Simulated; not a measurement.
# ReNaS2, a composed functional: a self-consistent calculation at fixed positions

Program: an electronic-structure code (development build), plane waves with its own PAW datasets. The cell is a known structure type with other elements put in, at an estimated volume. It was generated, and needn't be a real material.

## Input

Lengths are in Å, energies in eV and positions fractional. Keys for the starting density, mixing and convergence are left out.

```yaml
crystal:
  lattice:
    - [1.71602313, 2.97223678, 0.0]
    - [-1.71602313, 2.97223678, 0.0]
    - [-1.71602313, 0.99074229, 6.78692318]
  atoms:
    - { symbol: Re, position: [0.0, 0.0, 0.0] }
    - { symbol: Na, position: [0.5, 0.0, 0.5] }
    - { symbol: S, position: [0.274, 0.452, 0.822] }
    - { symbol: S, position: [0.726, 0.548, 0.178] }
kpoints:
  mp_grid: { grid: [6, 6, 3], shift: [0.0, 0.5, 0.0] }
magnetization:
  spin_polarized: false
scf:
  occupations: { method: methfessel_paxton, width: 0.0126 }
  lower_state_search: "off"
hamiltonian:
  pseudopotentials: { kind: paw }
  xc:
    exchange: { pbe: { weight: 1.0, kappa: 0.718, mu: 0.1143 } }
    correlation: pbesol
basis:
  ecutwfc: 420
```

## Result

- Free energy: -13962.8846 eV per cell, -3490.7211 eV per atom (its zero depends on the PAW datasets)
- Energy extrapolated to zero smearing: -13962.8846 eV per cell
- Valence electrons: 36
- k-points at the start of the run: 33
- Spin: not polarised

Electrons near each atom are the smooth valence density's integral over a sphere (radii in Å: Re 1.40, Na 1.40, S 1.32). The spheres may overlap, only waves up to 11 Å⁻¹ are summed, and the values aren't ionic charges.

| Atom | Electrons |
|---|---|
| Re 1 | 14.22 |
| Na 2 | 8.27 |
| S 3 | 5.77 |
| S 4 | 5.77 |

Long-wave Fourier components of the smooth valence density, as its integral over the cell times exp(-iG·r), in electrons:

| h k l | d, Å | Re | Im |
|---|---|---|---|
| 0 0 1 | 6.787 | 9.42 | 0.00 |
| 0 0 2 | 3.393 | 12.2 | 0.00 |
| 0 1 1 | 2.941 | 0.79 | 0.00 |
| 1 0 0 | 2.941 | 0.76 | 0.00 |
| 1 1 0 | 2.941 | 0.76 | 0.00 |
| 0 1 0 | 2.853 | 9.72 | 0.00 |
| 1 0 -1 | 2.853 | 9.71 | 0.00 |
| 1 1 1 | 2.853 | 9.71 | 0.00 |
| 0 1 2 | 2.567 | 16.2 | 0.00 |
| 1 0 1 | 2.567 | 16.2 | 0.00 |
| 1 1 -1 | 2.567 | 16.2 | 0.00 |
| 1 0 -2 | 2.401 | -1.94 | 0.00 |
| 0 1 -1 | 2.401 | -1.92 | 0.00 |
| 1 1 2 | 2.401 | -1.94 | 0.00 |

This state isn't known to be the ground state.
